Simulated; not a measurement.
# Si8N12Na4, r2SCAN: a self-consistent calculation at fixed positions

Program: an electronic-structure code (development build), plane waves with its own PAW datasets. The cell is a slab in vacuum. It was generated, and needn't be a real material.

## Input

Lengths are in Å, energies in eV and positions fractional. Keys for the starting density, mixing and convergence are left out.

```yaml
crystal:
  lattice:
    - [7.299831, 0.0, 0.0]
    - [2.01014, 5.072205, 0.0]
    - [0.0, 0.0, 16.469092]
  atoms:
    - { symbol: Si, position: [0.046639, 0.345784, 0.019329] }
    - { symbol: Si, position: [0.528388, 0.601404, 0.2277] }
    - { symbol: Si, position: [0.771527, 0.816646, 0.114516] }
    - { symbol: Si, position: [0.249709, 0.079691, 0.321279] }
    - { symbol: Si, position: [0.364932, 0.169758, 0.156907] }
    - { symbol: Si, position: [0.851554, 0.42572, 0.36286] }
    - { symbol: Si, position: [0.934697, 0.251066, 0.186648] }
    - { symbol: Si, position: [0.416035, 0.504627, 0.391911] }
    - { symbol: "N", position: [0.752013, 0.568823, 0.160903] }
    - { symbol: "N", position: [0.229826, 0.825031, 0.367994] }
    - { symbol: "N", position: [0.932768, 0.656261, 0.025375] }
    - { symbol: "N", position: [0.416491, 0.914086, 0.231026] }
    - { symbol: "N", position: [0.529407, 0.014652, 0.068039] }
    - { symbol: "N", position: [0.016745, 0.264117, 0.274266] }
    - { symbol: "N", position: [0.156605, 0.219613, 0.118217] }
    - { symbol: "N", position: [0.635323, 0.475769, 0.32476] }
    - { symbol: "N", position: [0.862467, 0.00046, 0.163964] }
    - { symbol: "N", position: [0.346397, 0.2554, 0.371776] }
    - { symbol: "N", position: [0.414142, 0.422656, 0.187118] }
    - { symbol: "N", position: [0.895547, 0.67475, 0.392409] }
    - { symbol: Na, position: [0.187933, 0.779487, 0.089862] }
    - { symbol: Na, position: [0.675434, 0.01934, 0.299446] }
    - { symbol: Na, position: [0.603128, 0.413714, 0.052369] }
    - { symbol: Na, position: [0.083371, 0.665044, 0.26187] }
kpoints:
  mp_grid: { grid: [3, 4, 1], shift: [0.0, 0.5, 0.0] }
magnetization:
  spin_polarized: false
scf:
  occupations: { method: methfessel_paxton, width: 0.2588 }
  lower_state_search: "off"
hamiltonian:
  pseudopotentials: { kind: paw }
  xc: r2scan
basis:
  ecutwfc: 500
```

## Result

- Free energy: -15692.7521 eV per cell, -653.8647 eV per atom (its zero depends on the PAW datasets)
- Energy extrapolated to zero smearing: -15692.7160 eV per cell
- Valence electrons: 128
- k-points at the start of the run: 6
- Spin: not polarised

Electrons near each atom are the smooth valence density's integral over a sphere (radii in Å: Si 1.40, N 1.02, Na 1.40). The spheres may overlap, only waves up to 11 Å⁻¹ are summed, and the values aren't ionic charges.

| Atom | Electrons |
|---|---|
| Si 1 | 4.40 |
| Si 2 | 5.84 |
| Si 3 | 5.87 |
| Si 4 | 5.76 |
| Si 5 | 6.12 |
| Si 6 | 5.36 |
| Si 7 | 5.82 |
| Si 8 | 4.46 |
| N 9 | 5.34 |
| N 10 | 5.05 |
| N 11 | 5.06 |
| N 12 | 5.36 |
| N 13 | 4.85 |
| N 14 | 5.37 |
| N 15 | 5.32 |
| N 16 | 5.28 |
| N 17 | 5.28 |
| N 18 | 5.23 |
| N 19 | 5.31 |
| N 20 | 4.81 |
| Na 21 | 8.38 |
| Na 22 | 8.41 |
| Na 23 | 8.30 |
| Na 24 | 8.44 |

Long-wave Fourier components of the smooth valence density, as its integral over the cell times exp(-iG·r), in electrons:

| h k l | d, Å | Re | Im |
|---|---|---|---|
| 0 0 1 | 16.469 | 23.2 | -90.7 |
| 0 0 2 | 8.235 | -21.1 | -11.4 |
| 1 0 0 | 6.786 | 1.02 | -0.19 |
| 1 0 1 | 6.274 | -0.06 | 3.48 |
| 1 0 -1 | 6.274 | 2.25 | 2.56 |
| 0 0 3 | 5.490 | 15.5 | -15.3 |
| 1 0 2 | 5.237 | 1.26 | 1.30 |
| 1 0 -2 | 5.237 | -0.27 | 0.65 |
| 0 1 0 | 5.072 | -6.42 | 4.11 |
| 1 1 0 | 5.052 | -2.14 | 4.91 |
| 0 1 1 | 4.848 | 0.83 | 1.23 |
| 0 1 -1 | 4.848 | -3.64 | -1.16 |
| 1 1 1 | 4.830 | 5.58 | -0.07 |
| 1 1 -1 | 4.830 | -0.84 | -1.29 |

This state isn't known to be the ground state.
